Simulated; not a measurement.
# V2P2Na2O10, a composed functional: a self-consistent calculation at fixed positions

Program: an electronic-structure code (development build), plane waves with its own PAW datasets. The cell is disordered. It was generated, and needn't be a real material.

## Input

Lengths are in Å, energies in eV and positions fractional. Keys for the starting density, mixing and convergence are left out.

```yaml
crystal:
  lattice:
    - [7.286362, -1.549561, -0.379131]
    - [0.563308, 7.758395, 0.407193]
    - [2.188668, -0.780773, 6.368054]
  atoms:
    - { symbol: V, position: [0.874393, 0.175895, 0.850236] }
    - { symbol: V, position: [0.452086, 0.286437, 0.656229] }
    - { symbol: P, position: [0.893708, 0.766156, 0.945023] }
    - { symbol: P, position: [0.842458, 0.563784, 0.581849] }
    - { symbol: Na, position: [0.236461, 0.862216, 0.48634] }
    - { symbol: Na, position: [0.096226, 0.265377, 0.28338] }
    - { symbol: O, position: [0.269617, 0.97386, 0.926863] }
    - { symbol: O, position: [0.540907, 0.897083, 0.983173] }
    - { symbol: O, position: [0.731097, 0.38345, 0.232231] }
    - { symbol: O, position: [0.420524, 0.571381, 0.208122] }
    - { symbol: O, position: [0.491449, 0.14462, 0.185009] }
    - { symbol: O, position: [0.682201, 0.673112, 0.319793] }
    - { symbol: O, position: [0.719963, 0.869257, 0.639953] }
    - { symbol: O, position: [0.140053, 0.498078, 0.685788] }
    - { symbol: O, position: [0.151783, 0.590005, 0.012756] }
    - { symbol: O, position: [0.685546, 0.0025, 0.317143] }
kpoints:
  mp_grid: { grid: [3, 3, 3], shift: [0.5, 0.0, 0.0] }
magnetization:
  spin_polarized: false
scf:
  occupations: { method: fermi_dirac }
  lower_state_search: "off"
hamiltonian:
  pseudopotentials: { kind: paw }
  xc: { exchange: rpw86, correlation: pbe }
basis:
  ecutwfc: 420
```

## Result

- Free energy: -16079.5543 eV per cell, -1004.9721 eV per atom (its zero depends on the PAW datasets)
- Energy extrapolated to zero smearing: -16078.9537 eV per cell
- Valence electrons: 114
- k-points at the start of the run: 14
- Spin: not polarised

Electrons near each atom are the smooth valence density's integral over a sphere (radii in Å: V 1.40, P 1.39, Na 1.40, O 0.95). The spheres may overlap, only waves up to 11 Å⁻¹ are summed, and the values aren't ionic charges.

| Atom | Electrons |
|---|---|
| V 1 | 11.22 |
| V 2 | 11.19 |
| P 3 | 3.50 |
| P 4 | 3.65 |
| Na 5 | 8.05 |
| Na 6 | 8.06 |
| O 7 | 5.17 |
| O 8 | 5.08 |
| O 9 | 5.16 |
| O 10 | 5.12 |
| O 11 | 5.14 |
| O 12 | 5.11 |
| O 13 | 5.16 |
| O 14 | 5.21 |
| O 15 | 5.14 |
| O 16 | 5.13 |

Long-wave Fourier components of the smooth valence density, as its integral over the cell times exp(-iG·r), in electrons:

| h k l | d, Å | Re | Im |
|---|---|---|---|
| 0 1 0 | 7.714 | 4.40 | -7.18 |
| 1 0 0 | 7.072 | -6.65 | 3.14 |
| 0 0 1 | 6.484 | 1.18 | -1.26 |
| 1 0 1 | 5.663 | 6.82 | 9.12 |
| 1 -1 0 | 5.595 | -8.30 | 6.38 |
| 0 1 -1 | 4.968 | 2.20 | -6.11 |
| 0 1 1 | 4.959 | 7.75 | 3.60 |
| 1 1 0 | 4.899 | -6.28 | 4.19 |
| 1 -1 1 | 4.819 | -7.38 | 7.15 |
| 1 1 1 | 4.347 | -9.66 | -0.62 |
| 1 0 -1 | 4.212 | 0.50 | -7.83 |
| 0 2 0 | 3.857 | -5.38 | 2.83 |
| 1 -1 -1 | 3.824 | -11.7 | 10.7 |
| 1 -2 0 | 3.592 | -6.38 | 1.48 |

This state isn't known to be the ground state.
